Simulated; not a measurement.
# Au2GeLu, PBE: a self-consistent calculation at fixed positions

Program: an electronic-structure code (development build), plane waves with its own PAW datasets. The cell is a known structure type with other elements put in, then strained and with its atoms displaced. It was generated, and needn't be a real material.

## Input

Lengths are in Å, energies in eV and positions fractional. Keys for the starting density, mixing and convergence are left out.

```yaml
crystal:
  lattice:
    - [0.004869, 3.344225, 3.35614]
    - [3.360281, -0.000202, 3.361211]
    - [3.356252, 3.345267, 0.003827]
  atoms:
    - { symbol: Au, position: [0.291198, 0.246317, 0.255197] }
    - { symbol: Au, position: [0.75026, 0.760477, 0.688917] }
    - { symbol: Ge, position: [0.997147, 0.011529, 0.976934] }
    - { symbol: Lu, position: [0.4343, 0.497857, 0.53961] }
kpoints:
  mp_grid: { grid: [5, 5, 5], shift: [0.5, 0.0, 0.5] }
magnetization:
  spin_polarized: false
scf:
  occupations: { method: fermi_dirac }
  lower_state_search: "off"
hamiltonian:
  pseudopotentials: { kind: paw }
  xc: pbe
basis:
  ecutwfc: 420
```

## Result

- Free energy: -45327.5226 eV per cell, -11331.8807 eV per atom (its zero depends on the PAW datasets)
- Energy extrapolated to zero smearing: -45327.4979 eV per cell
- Valence electrons: 77
- k-points at the start of the run: 63
- Spin: not polarised

Electrons near each atom are the smooth valence density's integral over a sphere (radii in Å: Au 1.40, Ge 1.40, Lu 1.40). The spheres may overlap, only waves up to 11 Å⁻¹ are summed, and the values aren't ionic charges.

| Atom | Electrons |
|---|---|
| Au 1 | 18.01 |
| Au 2 | 18.00 |
| Ge 3 | 12.82 |
| Lu 4 | 23.07 |

Long-wave Fourier components of the smooth valence density, as its integral over the cell times exp(-iG·r), in electrons:

| h k l | d, Å | Re | Im |
|---|---|---|---|
| 0 1 0 | 3.875 | -7.35 | -1.08 |
| 1 1 1 | 3.874 | -0.20 | -2.27 |
| 0 0 1 | 3.869 | -13.8 | 5.39 |
| 1 0 0 | 3.867 | -10.5 | -7.18 |
| 1 1 0 | 3.357 | 1.55 | 10.9 |
| 0 1 1 | 3.356 | 2.94 | -7.44 |
| 1 0 1 | 3.345 | 3.93 | 3.55 |
| 1 2 1 | 2.376 | 40.2 | 2.95 |
| 1 0 -1 | 2.370 | 36.9 | 2.48 |
| 0 1 -1 | 2.370 | 39.4 | -1.43 |
| 1 1 2 | 2.369 | 38.1 | 4.03 |
| 2 1 1 | 2.369 | 36.7 | 7.22 |
| 1 -1 0 | 2.369 | 39.4 | 4.46 |
| 1 2 0 | 2.025 | -3.62 | -6.48 |

This state isn't known to be the ground state.
